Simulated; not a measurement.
# SPb, RPBE: a self-consistent calculation at fixed positions

Program: an electronic-structure code (development build), plane waves with its own PAW datasets. The cell is a known structure type with other elements put in, at an estimated volume. It was generated, and needn't be a real material.

## Input

Lengths are in Å, energies in eV and positions fractional. Keys for the starting density, mixing and convergence are left out.

```yaml
crystal:
  lattice:
    - [0.0, 2.942376, 2.942376]
    - [2.942376, 0.0, 2.942376]
    - [2.942376, 2.942376, 0.0]
  atoms:
    - { symbol: S, position: [0.5, 0.5, 0.5] }
    - { symbol: Pb, position: [0.0, 0.0, 0.0] }
kpoints:
  mp_grid: { grid: [5, 5, 5], shift: [0.0, 0.0, 0.0] }
magnetization:
  spin_polarized: false
scf:
  occupations: { method: fermi_dirac }
  lower_state_search: "off"
hamiltonian:
  pseudopotentials: { kind: paw }
  xc: rpbe
basis:
  ecutwfc: 420
```

## Result

- Free energy: -12828.2370 eV per cell, -6414.1185 eV per atom (its zero depends on the PAW datasets)
- Energy extrapolated to zero smearing: -12828.2368 eV per cell
- Valence electrons: 20
- k-points at the start of the run: 10
- Spin: not polarised

Electrons near each atom are the smooth valence density's integral over a sphere (radii in Å: S 1.32, Pb 1.40). The spheres may overlap, only waves up to 11 Å⁻¹ are summed, and the values aren't ionic charges.

| Atom | Electrons |
|---|---|
| S 1 | 5.29 |
| Pb 2 | 11.87 |

Long-wave Fourier components of the smooth valence density, as its integral over the cell times exp(-iG·r), in electrons:

| h k l | d, Å | Re | Im |
|---|---|---|---|
| 0 0 1 | 3.398 | 5.15 | 0.00 |
| 0 1 0 | 3.398 | 5.15 | 0.00 |
| 1 0 0 | 3.398 | 5.15 | 0.00 |
| 1 1 1 | 3.398 | 5.15 | 0.00 |
| 0 1 1 | 2.942 | 9.90 | 0.00 |
| 1 0 1 | 2.942 | 9.90 | 0.00 |
| 1 1 0 | 2.942 | 9.90 | 0.00 |
| 0 1 -1 | 2.081 | 5.52 | 0.00 |
| 1 0 -1 | 2.081 | 5.52 | 0.00 |
| 1 1 2 | 2.081 | 5.52 | 0.00 |
| 1 2 1 | 2.081 | 5.52 | 0.00 |
| 1 -1 0 | 2.081 | 5.52 | 0.00 |
| 2 1 1 | 2.081 | 5.52 | 0.00 |
| 0 2 1 | 1.774 | 3.07 | 0.00 |

This state isn't known to be the ground state.
